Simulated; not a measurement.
# AuTb2Si3Al6In, BLYP: a self-consistent calculation at fixed positions

Program: an electronic-structure code (development build), plane waves with its own PAW datasets. The cell is a crystal's, with a point defect. It was generated, and needn't be a real material.

## Input

Lengths are in Å, energies in eV and positions fractional. Keys for the starting density, mixing and convergence are left out.

```yaml
crystal:
  lattice:
    - [2.131195, 3.685329, -0.00859]
    - [-2.12366, 3.680979, -0.007872]
    - [-0.005398, -2.493641, 17.123434]
  atoms:
    - { symbol: Au, position: [0.002521, 0.958597, 0.008101] }
    - { symbol: Tb, position: [0.40213, 0.491936, 0.300355] }
    - { symbol: Tb, position: [0.579058, 0.590085, 0.693709] }
    - { symbol: Si, position: [0.140672, 0.099662, 0.398212] }
    - { symbol: Si, position: [0.877746, 0.813633, 0.597078] }
    - { symbol: Al, position: [0.723903, 0.672049, 0.047062] }
    - { symbol: Al, position: [0.281065, 0.31567, 0.955364] }
    - { symbol: Al, position: [0.788906, 0.834517, 0.44226] }
    - { symbol: Al, position: [0.189542, 0.208004, 0.564523] }
    - { symbol: Si, position: [0.744372, 0.784808, 0.198498] }
    - { symbol: In, position: [0.270675, 0.254872, 0.796494] }
    - { symbol: Al, position: [0.061965, 0.030406, 0.157207] }
    - { symbol: Al, position: [0.935189, 0.910225, 0.84742] }
kpoints:
  mp_grid: { grid: [5, 5, 1], shift: [0.0, 0.0, 0.5] }
magnetization:
  spin_polarized: false
scf:
  occupations: { method: fermi_dirac }
  lower_state_search: "off"
hamiltonian:
  pseudopotentials: { kind: paw }
  xc: blyp
basis:
  ecutwfc: 420
```

## Result

- Free energy: -43875.3474 eV per cell, -3375.0267 eV per atom (its zero depends on the PAW datasets)
- Energy extrapolated to zero smearing: -43874.9007 eV per cell
- Valence electrons: 100
- k-points at the start of the run: 13
- Spin: not polarised

Electrons near each atom are the smooth valence density's integral over a sphere (radii in Å: Au 1.40, Tb 1.40, Si 1.40, Al 1.40, In 1.40). The spheres may overlap, only waves up to 11 Å⁻¹ are summed, and the values aren't ionic charges.

| Atom | Electrons |
|---|---|
| Au 1 | 18.29 |
| Tb 2 | 16.92 |
| Tb 3 | 16.97 |
| Si 4 | 3.47 |
| Si 5 | 3.57 |
| Al 6 | 2.41 |
| Al 7 | 2.22 |
| Al 8 | 2.07 |
| Al 9 | 2.15 |
| Si 10 | 3.52 |
| In 11 | 11.91 |
| Al 12 | 2.21 |
| Al 13 | 2.17 |

Long-wave Fourier components of the smooth valence density, as its integral over the cell times exp(-iG·r), in electrons:

| h k l | d, Å | Re | Im |
|---|---|---|---|
| 0 0 1 | 17.118 | 8.45 | 7.30 |
| 0 0 2 | 8.559 | -14.6 | 1.62 |
| 0 0 3 | 5.706 | 31.6 | -6.11 |
| 0 0 4 | 4.279 | 21.2 | -9.49 |
| 1 0 0 | 3.678 | -5.60 | -8.67 |
| 1 1 -1 | 3.675 | -9.21 | 17.5 |
| 0 1 0 | 3.671 | -7.39 | 3.80 |
| 1 0 -1 | 3.651 | 22.8 | 0.39 |
| 0 1 -1 | 3.645 | 16.9 | -1.21 |
| 1 1 0 | 3.643 | 17.3 | 1.85 |
| 1 1 -2 | 3.545 | 17.2 | 6.53 |
| 1 0 1 | 3.542 | 14.5 | -4.14 |
| 0 1 1 | 3.537 | 20.6 | -0.90 |
| 1 0 -2 | 3.474 | 15.8 | 8.01 |

This state isn't known to be the ground state.
